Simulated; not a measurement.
# TiBa15O16, PBE +U: a self-consistent calculation at fixed positions

Program: an electronic-structure code (development build), plane waves with its own PAW datasets. The cell is a crystal's, with a point defect. It was generated, and needn't be a real material.

## Input

Lengths are in Å, energies in eV and positions fractional. Keys for the starting density, mixing and convergence are left out.

```yaml
crystal:
  lattice:
    - [-5.51106487, 5.51106487, 5.51106487]
    - [5.51106487, -5.51106487, 5.51106487]
    - [5.51106487, 5.51106487, -5.51106487]
  atoms:
    - { symbol: Ti, position: [0.0, 0.0, 0.0], spin: 2.0 }
    - { symbol: Ba, position: [0.0, 0.25, 0.75] }
    - { symbol: Ba, position: [0.0, 0.5, 0.5] }
    - { symbol: Ba, position: [0.0, 0.75, 0.25] }
    - { symbol: Ba, position: [0.25, 0.0, 0.75] }
    - { symbol: Ba, position: [0.25, 0.25, 0.5] }
    - { symbol: Ba, position: [0.25, 0.5, 0.25] }
    - { symbol: Ba, position: [0.25, 0.75, 0.0] }
    - { symbol: Ba, position: [0.5, 0.0, 0.5] }
    - { symbol: Ba, position: [0.5, 0.25, 0.25] }
    - { symbol: Ba, position: [0.5, 0.5, 0.0] }
    - { symbol: Ba, position: [0.5, 0.75, 0.75] }
    - { symbol: Ba, position: [0.75, 0.0, 0.25] }
    - { symbol: Ba, position: [0.75, 0.25, 0.0] }
    - { symbol: Ba, position: [0.75, 0.5, 0.75] }
    - { symbol: Ba, position: [0.75, 0.75, 0.5] }
    - { symbol: O, position: [0.5, 0.5, 0.5] }
    - { symbol: O, position: [0.5, 0.75, 0.25] }
    - { symbol: O, position: [0.5, 0.0, 0.0] }
    - { symbol: O, position: [0.5, 0.25, 0.75] }
    - { symbol: O, position: [0.75, 0.5, 0.25] }
    - { symbol: O, position: [0.751733102, 0.751733102, 0.0] }
    - { symbol: O, position: [0.751733102, 0.0, 0.751733102] }
    - { symbol: O, position: [0.75, 0.25, 0.5] }
    - { symbol: O, position: [0.0, 0.5, 0.0] }
    - { symbol: O, position: [0.0, 0.751733102, 0.751733102] }
    - { symbol: O, position: [0.0, 0.0, 0.5] }
    - { symbol: O, position: [0.0, 0.248266898, 0.248266898] }
    - { symbol: O, position: [0.25, 0.5, 0.75] }
    - { symbol: O, position: [0.25, 0.75, 0.5] }
    - { symbol: O, position: [0.248266898, 0.0, 0.248266898] }
    - { symbol: O, position: [0.248266898, 0.248266898, 0.0] }
kpoints:
  mp_grid: { grid: [3, 3, 3], shift: [0.0, 0.0, 0.0] }
magnetization:
  spin_polarized: true
scf:
  occupations: { method: gaussian, width: 0.0927 }
hamiltonian:
  pseudopotentials: { kind: paw }
  xc: pbe
  hubbard:
    projectors: all-electron-ortho-atomic
    sites: [{ species: Ti, l: d, u_eff: 2.92 }]
basis:
  ecutwfc: 420
```

## Result

- Free energy: -100858.2871 eV per cell, -3151.8215 eV per atom (its zero depends on the PAW datasets)
- Energy extrapolated to zero smearing: -100858.2871 eV per cell
- Valence electrons: 258
- k-points at the start of the run: 14 (the crystal's symmetry wasn't imposed)
- Spin: collinear

Electrons near each atom are the smooth valence density's integral over a sphere (radii in Å: Ti 1.40, Ba 1.40, O 0.95). The spheres may overlap, only waves up to 11 Å⁻¹ are summed, and the values aren't ionic charges. The spin moments are the program's own, from other spheres that don't overlap.

| Atom | Electrons | Spin moment, μB |
|---|---|---|
| Ti 1 | 10.28 | 1.65 |
| Ba 2 | 7.43 | 0.00 |
| Ba 3 | 7.43 | 0.00 |
| Ba 4 | 7.43 | 0.00 |
| Ba 5 | 7.43 | 0.00 |
| Ba 6 | 7.43 | 0.00 |
| Ba 7 | 7.43 | 0.00 |
| Ba 8 | 7.43 | 0.00 |
| Ba 9 | 7.43 | 0.00 |
| Ba 10 | 7.43 | 0.00 |
| Ba 11 | 7.43 | 0.00 |
| Ba 12 | 7.43 | 0.00 |
| Ba 13 | 7.43 | 0.00 |
| Ba 14 | 7.43 | 0.00 |
| Ba 15 | 7.43 | 0.00 |
| Ba 16 | 7.43 | 0.00 |
| O 17 | 5.59 | 0.00 |
| O 18 | 5.59 | 0.00 |
| O 19 | 5.59 | 0.00 |
| O 20 | 5.59 | 0.00 |
| O 21 | 5.59 | 0.00 |
| O 22 | 5.56 | -0.01 |
| O 23 | 5.56 | -0.01 |
| O 24 | 5.59 | 0.00 |
| O 25 | 5.59 | 0.00 |
| O 26 | 5.56 | -0.01 |
| O 27 | 5.59 | 0.00 |
| O 28 | 5.56 | -0.01 |
| O 29 | 5.59 | 0.00 |
| O 30 | 5.59 | 0.00 |
| O 31 | 5.56 | -0.01 |
| O 32 | 5.56 | -0.01 |

Eigenvalues of the Hubbard occupation matrices (spin up; spin down):

- Ti 1 3d: 0.04 0.10 0.10 0.99 0.99; 0.02 0.02 0.03 0.08 0.08

Long-wave Fourier components of the smooth valence density, as its integral over the cell times exp(-iG·r), in electrons:

| h k l | d, Å | Re | Im |
|---|---|---|---|
| 0 0 1 | 7.794 | 2.82 | 0.00 |
| 0 1 0 | 7.794 | 2.83 | 0.00 |
| 0 1 -1 | 7.794 | 2.83 | 0.00 |
| 1 0 0 | 7.794 | 2.82 | 0.00 |
| 1 0 -1 | 7.794 | 2.82 | 0.00 |
| 1 -1 0 | 7.794 | 2.83 | 0.00 |
| 1 1 -1 | 5.511 | 2.85 | 0.00 |
| 1 -1 1 | 5.511 | 2.85 | 0.00 |
| 1 -1 -1 | 5.511 | 2.85 | 0.00 |
| 0 1 1 | 4.500 | 3.51 | 0.00 |
| 0 1 -2 | 4.500 | 3.51 | 0.00 |
| 0 2 -1 | 4.500 | 3.54 | 0.00 |
| 1 0 1 | 4.500 | 3.49 | 0.00 |
| 1 0 -2 | 4.500 | 3.49 | 0.00 |

This state isn't known to be the ground state.
